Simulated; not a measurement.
# BaF6Cr, PBE: a self-consistent calculation at fixed positions

Program: an electronic-structure code (development build), plane waves with its own PAW datasets. The cell matches entry 1525278 of the Crystallography Open Database, at 1.049 times its volume per atom.

## Input

Lengths are in Å, energies in eV and positions fractional. Keys for the starting density, mixing and convergence are left out.

```yaml
crystal:
  lattice:
    - [3.722434, 2.149147, 2.416941]
    - [-3.722434, 2.149147, 2.416941]
    - [0.0, -4.298294, 2.416941]
  atoms:
    - { symbol: Ba, position: [0.5, 0.5, 0.5] }
    - { symbol: F, position: [0.26, 0.897, 0.26] }
    - { symbol: F, position: [0.26, 0.26, 0.897] }
    - { symbol: F, position: [0.897, 0.26, 0.26] }
    - { symbol: F, position: [0.74, 0.103, 0.74] }
    - { symbol: F, position: [0.103, 0.74, 0.74] }
    - { symbol: F, position: [0.74, 0.74, 0.103] }
    - { symbol: Cr, position: [0.0, 0.0, 0.0] }
kpoints:
  mp_grid: { grid: [4, 4, 4], shift: [0.5, 0.5, 0.5] }
magnetization:
  spin_polarized: false
scf:
  occupations: { method: fermi_dirac }
  lower_state_search: "off"
hamiltonian:
  pseudopotentials: { kind: paw }
  xc: pbe
basis:
  ecutwfc: 420
```

## Result

- Free energy: -14184.5079 eV per cell, -1773.0635 eV per atom (its zero depends on the PAW datasets)
- Energy extrapolated to zero smearing: -14184.3279 eV per cell
- Valence electrons: 66
- k-points at the start of the run: 10
- Spin: not polarised

Electrons near each atom are the smooth valence density's integral over a sphere (radii in Å: Ba 1.40, F 0.96, Cr 1.40). The spheres may overlap, only waves up to 11 Å⁻¹ are summed, and the values aren't ionic charges.

| Atom | Electrons |
|---|---|
| Ba 1 | 7.29 |
| F 2 | 6.70 |
| F 3 | 6.70 |
| F 4 | 6.70 |
| F 5 | 6.70 |
| F 6 | 6.70 |
| F 7 | 6.70 |
| Cr 8 | 14.85 |

Long-wave Fourier components of the smooth valence density, as its integral over the cell times exp(-iG·r), in electrons:

| h k l | d, Å | Re | Im |
|---|---|---|---|
| 1 0 0 | 4.818 | 13.9 | 0.00 |
| 0 0 1 | 4.818 | 13.9 | 0.00 |
| 0 1 0 | 4.818 | 13.9 | 0.00 |
| 1 0 -1 | 3.722 | 11.3 | 0.00 |
| 1 -1 0 | 3.722 | 11.3 | 0.00 |
| 0 1 -1 | 3.722 | 11.3 | 0.00 |
| 1 0 1 | 3.160 | 14.4 | 0.00 |
| 1 1 0 | 3.160 | 14.4 | 0.00 |
| 0 1 1 | 3.160 | 14.4 | 0.00 |
| 1 1 -1 | 2.946 | 15.2 | 0.00 |
| 1 -1 1 | 2.946 | 15.2 | 0.00 |
| 1 -1 -1 | 2.946 | 15.2 | 0.00 |
| 1 1 1 | 2.417 | -19.1 | 0.00 |
| 2 0 0 | 2.409 | -6.32 | 0.00 |

This state isn't known to be the ground state.
